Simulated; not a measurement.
# H2TmGe2, r2SCAN: a self-consistent calculation at fixed positions

Program: an electronic-structure code (development build), plane waves with its own PAW datasets. The cell is a known structure type with other elements put in, then strained and with its atoms displaced. It was generated, and needn't be a real material.

## Input

Lengths are in Å, energies in eV and positions fractional. Keys for the starting density, mixing and convergence are left out.

```yaml
crystal:
  lattice:
    - [0.000569, 3.789409, -9.1e-05]
    - [3.786043, 0.000569, -0.003212]
    - [1.897461, 1.895107, -4.897605]
  atoms:
    - { symbol: H, position: [0.296112, 0.249584, 0.249224] }
    - { symbol: H, position: [0.636303, 0.590407, 0.750713] }
    - { symbol: Tm, position: [0.991225, 0.018695, 0.985002] }
    - { symbol: Ge, position: [0.790218, 0.215063, 0.494586] }
    - { symbol: Ge, position: [0.23778, 0.690617, 0.512817] }
kpoints:
  mp_grid: { grid: [5, 5, 4], shift: [0.0, 0.5, 0.0] }
magnetization:
  spin_polarized: false
scf:
  occupations: { method: fermi_dirac, width: 0.1446 }
  lower_state_search: standard
hamiltonian:
  pseudopotentials: { kind: paw }
  xc: r2scan
basis:
  ecutwfc: 500
```

## Result

- Free energy: -21558.5976 eV per cell, -4311.7195 eV per atom (its zero depends on the PAW datasets)
- Energy extrapolated to zero smearing: -21558.3128 eV per cell
- Valence electrons: 53
- k-points at the start of the run: 51
- Spin: not polarised

Electrons near each atom are the smooth valence density's integral over a sphere (radii in Å: H 0.66, Tm 1.40, Ge 1.40). The spheres may overlap, only waves up to 11 Å⁻¹ are summed, and the values aren't ionic charges.

| Atom | Electrons |
|---|---|
| H 1 | 0.58 |
| H 2 | 0.55 |
| Tm 3 | 20.89 |
| Ge 4 | 13.12 |
| Ge 5 | 13.08 |

Long-wave Fourier components of the smooth valence density, as its integral over the cell times exp(-iG·r), in electrons:

| h k l | d, Å | Re | Im |
|---|---|---|---|
| 0 0 1 | 4.896 | -4.46 | 2.40 |
| 1 0 1 | 3.534 | 13.5 | 2.55 |
| 1 0 0 | 3.534 | 19.9 | 0.50 |
| 0 1 1 | 3.533 | 16.4 | -0.93 |
| 0 1 0 | 3.529 | 14.8 | -2.89 |
| 1 1 1 | 2.679 | -1.96 | -2.11 |
| 1 -1 0 | 2.678 | -1.01 | 8.98 |
| 0 1 2 | 2.474 | 14.9 | 1.35 |
| 1 0 2 | 2.473 | 14.8 | 3.30 |
| 1 0 -1 | 2.473 | 11.1 | -0.15 |
| 0 1 -1 | 2.470 | 16.6 | -1.74 |
| 0 0 2 | 2.448 | 29.1 | 1.80 |
| 1 1 2 | 2.351 | 29.9 | 4.72 |
| 1 -1 -1 | 2.351 | 28.8 | -4.74 |

This state isn't known to be the ground state.
